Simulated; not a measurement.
# Sn4Nb4Rh4, PBE: a self-consistent calculation at fixed positions

Program: an electronic-structure code (development build), plane waves with its own PAW datasets. The cell is a crystal's, with a point defect. It was generated, and needn't be a real material.

## Input

Lengths are in Å, energies in eV and positions fractional. Keys for the starting density, mixing and convergence are left out.

```yaml
crystal:
  lattice:
    - [-6.028125, -0.145046, -0.109023]
    - [0.109023, -0.060282, 5.946973]
    - [3.21362, 6.070694, 2.967716]
  atoms:
    - { symbol: Sn, position: [0.906383, 0.177853, 0.231257] }
    - { symbol: Sn, position: [0.366198, 0.599516, 0.22601] }
    - { symbol: Sn, position: [0.618405, 0.895197, 0.745222] }
    - { symbol: Sn, position: [0.06995, 0.367298, 0.728082] }
    - { symbol: Nb, position: [0.062552, 0.001181, 0.02579] }
    - { symbol: Rh, position: [0.482713, 0.546135, 0.990004] }
    - { symbol: Nb, position: [0.758211, 0.741036, 0.499288] }
    - { symbol: Nb, position: [0.251553, 0.24534, 0.524428] }
    - { symbol: Rh, position: [0.770231, 0.211371, 0.538315] }
    - { symbol: Nb, position: [0.15876, 0.743281, 0.484698] }
    - { symbol: Rh, position: [0.961147, 0.546934, 0.977367] }
    - { symbol: Rh, position: [0.546936, 0.968263, 0.039108] }
kpoints:
  mp_grid: { grid: [4, 4, 3], shift: [0.5, 0.5, 0.5] }
magnetization:
  spin_polarized: false
scf:
  occupations: { method: fermi_dirac }
  lower_state_search: "off"
hamiltonian:
  pseudopotentials: { kind: paw }
  xc: pbe
basis:
  ecutwfc: 420
```

## Result

- Free energy: -67905.8309 eV per cell, -5658.8192 eV per atom (its zero depends on the PAW datasets)
- Energy extrapolated to zero smearing: -67905.6366 eV per cell
- Valence electrons: 176
- k-points at the start of the run: 24
- Spin: not polarised

Electrons near each atom are the smooth valence density's integral over a sphere (radii in Å: Sn 1.40, Nb 1.40, Rh 1.40). The spheres may overlap, only waves up to 11 Å⁻¹ are summed, and the values aren't ionic charges.

| Atom | Electrons |
|---|---|
| Sn 1 | 13.04 |
| Sn 2 | 13.08 |
| Sn 3 | 13.08 |
| Sn 4 | 13.46 |
| Nb 5 | 11.62 |
| Rh 6 | 16.42 |
| Nb 7 | 11.70 |
| Nb 8 | 11.73 |
| Rh 9 | 16.78 |
| Nb 10 | 11.74 |
| Rh 11 | 16.66 |
| Rh 12 | 16.37 |

Long-wave Fourier components of the smooth valence density, as the integral over the cell of the density times exp(-iG·r), in electrons:

| h k l | d, Å | Re | Im |
|---|---|---|---|
| 0 0 1 | 6.022 | 9.36 | 1.95 |
| 1 0 -1 | 5.493 | -5.92 | -6.23 |
| 0 1 0 | 5.375 | -3.40 | 2.34 |
| 0 1 1 | 5.285 | -2.75 | 13.7 |
| 1 0 0 | 5.283 | 7.08 | 8.62 |
| 1 -1 -1 | 4.310 | -0.23 | 8.32 |
| 1 1 0 | 4.153 | -3.44 | -3.46 |
| 1 -1 -2 | 3.537 | -11.5 | -39.4 |
| 1 1 -1 | 3.499 | -3.03 | 23.4 |
| 1 -1 0 | 3.473 | -9.28 | 36.2 |
| 1 0 -2 | 3.418 | -3.62 | 2.01 |
| 0 1 -1 | 3.360 | -8.75 | 14.1 |
| 1 1 1 | 3.344 | -3.12 | -40.1 |
| 0 1 2 | 3.294 | -11.8 | -1.21 |

This state isn't known to be the ground state.
